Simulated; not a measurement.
# Pr4Ag4, PBE: a self-consistent calculation at fixed positions

Program: an electronic-structure code (development build), plane waves with its own PAW datasets. The cell is strained, with displaced atoms. It was generated, and needn't be a real material.

## Input

Lengths are in Å, energies in eV and positions fractional. Keys for the starting density, mixing and convergence are left out.

```yaml
crystal:
  lattice:
    - [7.645021, -0.15851, 0.144225]
    - [-0.15851, 7.575565, -0.054451]
    - [0.072113, -0.027225, 3.797566]
  atoms:
    - { symbol: Pr, position: [0.242701, 0.225971, 0.466129] }
    - { symbol: Pr, position: [0.232032, 0.729399, 0.522922] }
    - { symbol: Pr, position: [0.732516, 0.261583, 0.462305] }
    - { symbol: Pr, position: [0.744479, 0.757164, 0.478647] }
    - { symbol: Ag, position: [0.023568, 0.033007, 0.956471] }
    - { symbol: Ag, position: [0.047989, 0.516864, 0.951223] }
    - { symbol: Ag, position: [0.511733, 0.048598, 0.078042] }
    - { symbol: Ag, position: [0.513173, 0.520543, 0.96101] }
kpoints:
  mp_grid: { grid: [3, 3, 5], shift: [0.5, 0.5, 0.0] }
magnetization:
  spin_polarized: false
scf:
  occupations: { method: fermi_dirac }
  lower_state_search: "off"
hamiltonian:
  pseudopotentials: { kind: paw }
  xc: pbe
basis:
  ecutwfc: 420
```

## Result

- Free energy: -58098.2827 eV per cell, -7262.2853 eV per atom (its zero depends on the PAW datasets)
- Energy extrapolated to zero smearing: -58097.2806 eV per cell
- Valence electrons: 128
- k-points at the start of the run: 23
- Spin: not polarised

Electrons near each atom are the smooth valence density's integral over a sphere (radii in Å: Pr 1.40, Ag 1.40). The spheres may overlap, only waves up to 11 Å⁻¹ are summed, and the values aren't ionic charges.

| Atom | Electrons |
|---|---|
| Pr 1 | 10.45 |
| Pr 2 | 10.45 |
| Pr 3 | 10.41 |
| Pr 4 | 10.36 |
| Ag 5 | 18.10 |
| Ag 6 | 18.14 |
| Ag 7 | 18.14 |
| Ag 8 | 18.07 |

Long-wave Fourier components of the smooth valence density, as its integral over the cell times exp(-iG·r), in electrons:

| h k l | d, Å | Re | Im |
|---|---|---|---|
| 1 0 0 | 7.636 | -0.73 | -5.13 |
| 0 1 0 | 7.570 | -1.03 | -4.79 |
| 1 -1 0 | 5.490 | 0.81 | -0.71 |
| 1 1 0 | 5.269 | 1.03 | 4.32 |
| 2 0 0 | 3.818 | 25.8 | -21.7 |
| 0 0 1 | 3.795 | 26.0 | 1.81 |
| 0 2 0 | 3.785 | 24.9 | -23.5 |
| 2 -1 0 | 3.467 | 1.59 | 8.29 |
| 1 0 1 | 3.450 | 4.10 | 7.28 |
| 1 -2 0 | 3.448 | 6.76 | -7.09 |
| 0 1 -1 | 3.411 | 3.31 | 6.80 |
| 0 1 1 | 3.375 | -6.67 | -13.7 |
| 2 1 0 | 3.354 | 0.72 | 0.47 |
| 1 0 -1 | 3.349 | -3.76 | -14.7 |

This state isn't known to be the ground state.
